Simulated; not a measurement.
# Cr2AlGa2, HSE06: a self-consistent calculation at fixed positions

Program: an electronic-structure code (development build), plane waves with its own PAW datasets. The cell is a known structure type with other elements put in, at an estimated volume. It was generated, and needn't be a real material.

## Input

Lengths are in Å, energies in eV and positions fractional. Keys for the starting density, mixing and convergence are left out.

```yaml
crystal:
  lattice:
    - [3.371426, 0.0, 0.0]
    - [1.685713, -6.342328, 0.0]
    - [0.0, 0.0, -3.40609]
  atoms:
    - { symbol: Cr, position: [0.14686, 0.70628, 0.0] }
    - { symbol: Cr, position: [0.85314, 0.29372, 0.0] }
    - { symbol: Al, position: [0.5, 0.0, 0.5] }
    - { symbol: Ga, position: [0.29401, 0.41198, 0.5] }
    - { symbol: Ga, position: [0.70599, 0.58802, 0.5] }
kpoints:
  mp_grid: { grid: [4, 2, 3], shift: [0, 0, 0] }
magnetization:
  spin_polarized: false
scf:
  occupations: { method: cold, width: 0.0232 }
hamiltonian:
  pseudopotentials: { kind: paw }
  xc: hse06
basis:
  ecutwfc: 420
```

## Result

The hybrid ran on the mesh above. Its free energy and density were then corrected to a 6×3×5 mesh, by adding the change that a PBE run showed between the two meshes.

- Free energy: -14851.6276 eV per cell, -2970.3255 eV per atom (its zero depends on the PAW datasets)
- Valence electrons: 57
- k-points at the start of the run: 12
- Spin: not polarised

Electrons near each atom are the smooth valence density's integral over a sphere (radii in Å: Cr 1.40, Al 1.40, Ga 1.40). The spheres may overlap, only waves up to 11 Å⁻¹ are summed, and the values aren't ionic charges.

| Atom | Electrons |
|---|---|
| Cr 1 | 13.49 |
| Cr 2 | 13.49 |
| Al 3 | 1.87 |
| Ga 4 | 13.33 |
| Ga 5 | 13.33 |

Long-wave Fourier components of the smooth valence density, as its integral over the cell times exp(-iG·r), in electrons:

| h k l | d, Å | Re | Im |
|---|---|---|---|
| 0 1 0 | 6.342 | -24.9 | 0.00 |
| 0 0 1 | 3.406 | 0.11 | 0.00 |
| 1 0 0 | 3.258 | 6.05 | 0.00 |
| 1 1 0 | 3.258 | 6.05 | 0.00 |
| 0 2 0 | 3.171 | -7.59 | 0.00 |
| 0 1 1 | 3.001 | 9.91 | 0.00 |
| 0 1 -1 | 3.001 | 9.91 | 0.00 |
| 1 2 0 | 2.636 | -3.59 | 0.00 |
| 1 -1 0 | 2.636 | -3.65 | 0.00 |
| 1 0 1 | 2.354 | 13.5 | 0.00 |
| 1 0 -1 | 2.354 | 13.5 | 0.00 |
| 1 1 1 | 2.354 | 13.5 | 0.00 |
| 1 1 -1 | 2.354 | 13.5 | 0.00 |
| 0 2 1 | 2.321 | -19.9 | 0.00 |

This state isn't known to be the ground state.
